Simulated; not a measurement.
# Si2P6, r2SCAN: a self-consistent calculation at fixed positions

Program: an electronic-structure code (development build), plane waves with its own PAW datasets. The cell is a known structure type with other elements put in, at an estimated volume. It was generated, and needn't be a real material.

## Input

Lengths are in Å, energies in eV and positions fractional. Keys for the starting density, mixing and convergence are left out.

```yaml
crystal:
  lattice:
    - [5.626386, 0.0, 0.0]
    - [-2.813193, 4.872594, 0.0]
    - [-2.813193, 1.624198, 4.860784]
  atoms:
    - { symbol: Si, position: [0.0, 0.0, 0.0] }
    - { symbol: Si, position: [0.5, 0.5, 0.5] }
    - { symbol: P, position: [0.1424, 0.6425, 0.2499] }
    - { symbol: P, position: [0.3575, 0.25, 0.2499] }
    - { symbol: P, position: [0.75, 0.8576, 0.2499] }
    - { symbol: P, position: [0.8576, 0.3575, 0.7501] }
    - { symbol: P, position: [0.6425, 0.75, 0.7501] }
    - { symbol: P, position: [0.25, 0.1424, 0.7501] }
kpoints:
  mp_grid: { grid: [4, 4, 4], shift: [0.0, 0.0, 0.5] }
magnetization:
  spin_polarized: false
scf:
  occupations: { method: fermi_dirac, width: 0.0158 }
  lower_state_search: "off"
hamiltonian:
  pseudopotentials: { kind: paw }
  xc: r2scan
basis:
  ecutwfc: 500
```

## Result

- Free energy: -5822.9343 eV per cell, -727.8668 eV per atom (its zero depends on the PAW datasets)
- Energy extrapolated to zero smearing: -5822.9333 eV per cell
- Valence electrons: 38
- k-points at the start of the run: 12
- Spin: not polarised

Electrons near each atom are the smooth valence density's integral over a sphere (radii in Å: Si 1.40, P 1.39). The spheres may overlap, only waves up to 11 Å⁻¹ are summed, and the values aren't ionic charges.

| Atom | Electrons |
|---|---|
| Si 1 | 5.16 |
| Si 2 | 5.15 |
| P 3 | 4.67 |
| P 4 | 4.67 |
| P 5 | 4.67 |
| P 6 | 4.67 |
| P 7 | 4.67 |
| P 8 | 4.67 |

Long-wave Fourier components of the smooth valence density, as its integral over the cell times exp(-iG·r), in electrons:

| h k l | d, Å | Re | Im |
|---|---|---|---|
| 0 1 1 | 4.051 | 7.16 | 0.00 |
| 1 0 -1 | 4.051 | 7.16 | 0.00 |
| 1 -1 0 | 4.051 | 7.16 | 0.00 |
| 0 1 -1 | 2.919 | 0.39 | 0.00 |
| 1 0 1 | 2.919 | 0.39 | 0.00 |
| 1 -1 -2 | 2.919 | 0.39 | 0.00 |
| 1 1 0 | 2.813 | -2.07 | 0.00 |
| 1 -2 -1 | 2.813 | -2.07 | 0.00 |
| 2 -1 -1 | 2.813 | -2.07 | 0.00 |
| 1 1 1 | 2.435 | 4.17 | 0.00 |
| 1 1 -1 | 2.435 | -4.17 | 0.00 |
| 1 -2 0 | 2.435 | 4.17 | 0.00 |
| 1 -2 -2 | 2.435 | -4.17 | 0.00 |
| 2 -1 0 | 2.435 | -4.17 | 0.00 |

This state isn't known to be the ground state.
